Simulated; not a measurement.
# Mn2As2, a composed functional: a self-consistent calculation at fixed positions

Program: an electronic-structure code (development build), plane waves with its own PAW datasets. The cell matches entry 9008898 of the Crystallography Open Database, at 0.992 times its volume per atom.

## Input

Lengths are in Å, energies in eV and positions fractional. Keys for the starting density, mixing and convergence are left out.

```yaml
crystal:
  lattice:
    - [3.70015771, 0.0, 0.0]
    - [-1.85007885, 3.20442634, 0.0]
    - [0.0, 0.0, 5.6759023]
  atoms:
    - { symbol: Mn, position: [0.0, 0.0, 0.0] }
    - { symbol: Mn, position: [0.0, 0.0, 0.5] }
    - { symbol: As, position: [0.33333, 0.66667, 0.25] }
    - { symbol: As, position: [0.66666, 0.33333, 0.75] }
kpoints:
  mp_grid: { grid: [6, 6, 3], shift: [0.0, 0.0, 0.0] }
magnetization:
  spin_polarized: false
scf:
  occupations: { method: fermi_dirac }
  lower_state_search: "off"
hamiltonian:
  pseudopotentials: { kind: paw }
  xc:
    exchange: { pbe: { weight: 1.0, kappa: 0.456, mu: 0.2589 } }
    correlation: pbesol
basis:
  ecutwfc: 420
```

## Result

- Free energy: -17557.7301 eV per cell, -4389.4325 eV per atom (its zero depends on the PAW datasets)
- Energy extrapolated to zero smearing: -17557.5725 eV per cell
- Valence electrons: 60
- k-points at the start of the run: 14
- Spin: not polarised

Electrons near each atom are the smooth valence density's integral over a sphere (radii in Å: Mn 1.40, As 1.40). The spheres may overlap, only waves up to 11 Å⁻¹ are summed, and the values aren't ionic charges.

| Atom | Electrons |
|---|---|
| Mn 1 | 14.52 |
| Mn 2 | 14.52 |
| As 3 | 14.13 |
| As 4 | 14.13 |

Long-wave Fourier components of the smooth valence density, as its integral over the cell times exp(-iG·r), in electrons:

| h k l | d, Å | Re | Im |
|---|---|---|---|
| 1 0 0 | 3.204 | 11.2 | 0.00 |
| 1 -1 0 | 3.204 | 11.2 | 0.00 |
| 0 1 0 | 3.204 | 11.2 | 0.00 |
| 0 0 2 | 2.838 | 0.73 | 0.00 |
| 1 0 1 | 2.790 | -16.5 | 0.00 |
| 1 0 -1 | 2.790 | 16.5 | 0.00 |
| 1 -1 1 | 2.790 | 16.5 | 0.00 |
| 1 -1 -1 | 2.790 | -16.5 | 0.00 |
| 0 1 1 | 2.790 | 16.5 | 0.00 |
| 0 1 -1 | 2.790 | -16.5 | 0.00 |
| 0 1 2 | 2.124 | 23.5 | 0.00 |
| 0 1 -2 | 2.124 | 23.5 | 0.00 |
| 1 0 2 | 2.124 | 23.5 | 0.00 |
| 1 0 -2 | 2.124 | 23.5 | 0.00 |

This state isn't known to be the ground state.
